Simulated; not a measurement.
# S, r2SCAN: a self-consistent calculation at fixed positions

Program: an electronic-structure code (development build), plane waves with its own PAW datasets. The system is an isolated atom, molecule or cluster in a periodic box.

## Input

Lengths are in Å, energies in eV and positions fractional. Keys for the starting density, mixing and convergence are left out.

```yaml
crystal:
  lattice:
    - [9.504482, 0.0, 0.0]
    - [0.0, 9.269049, 0.0]
    - [0.0, 0.0, 11.294643]
  atoms:
    - { symbol: S, position: [0.629757, 0.984947, 0.922364] }
kpoints:
  mp_grid: { grid: [1, 1, 1], shift: [0.0, 0.0, 0.0] }
magnetization:
  spin_polarized: false
scf:
  occupations: { method: gaussian, width: 0.0912 }
  lower_state_search: "off"
hamiltonian:
  pseudopotentials: { kind: paw }
  xc: r2scan
basis:
  ecutwfc: 500
```

## Result

- Free energy: -901.4659 eV per cell, -901.4659 eV per atom (its zero depends on the PAW datasets)
- Energy extrapolated to zero smearing: -901.3956 eV per cell
- Valence electrons: 6
- k-points at the start of the run: 1
- Spin: not polarised

Electrons near each atom are the smooth valence density's integral over a sphere (radii in Å: S 1.32). The spheres may overlap, only waves up to 11 Å⁻¹ are summed, and the values aren't ionic charges.

| Atom | Electrons |
|---|---|
| S 1 | 4.69 |

Long-wave Fourier components of the smooth valence density, as its integral over the cell times exp(-iG·r), in electrons:

| h k l | d, Å | Re | Im |
|---|---|---|---|
| 0 0 1 | 11.295 | 4.97 | 2.64 |
| 1 0 0 | 9.505 | -3.75 | 3.98 |
| 0 1 0 | 9.269 | 5.42 | 0.51 |
| 1 0 1 | 7.272 | -4.86 | 1.65 |
| 1 0 -1 | 7.272 | -1.36 | 4.95 |
| 0 1 1 | 7.165 | 4.27 | 2.81 |
| 0 1 -1 | 7.165 | 4.72 | -1.96 |
| 1 1 0 | 6.636 | -3.74 | 3.28 |
| 1 -1 0 | 6.636 | -3.05 | 3.93 |
| 1 1 1 | 5.721 | -4.54 | 1.08 |
| 1 1 -1 | 5.721 | -1.65 | 4.37 |
| 1 -1 1 | 5.721 | -4.26 | 1.91 |
| 1 -1 -1 | 5.721 | -0.80 | 4.60 |
| 0 0 2 | 5.647 | 2.60 | 3.84 |

This state isn't known to be the ground state.
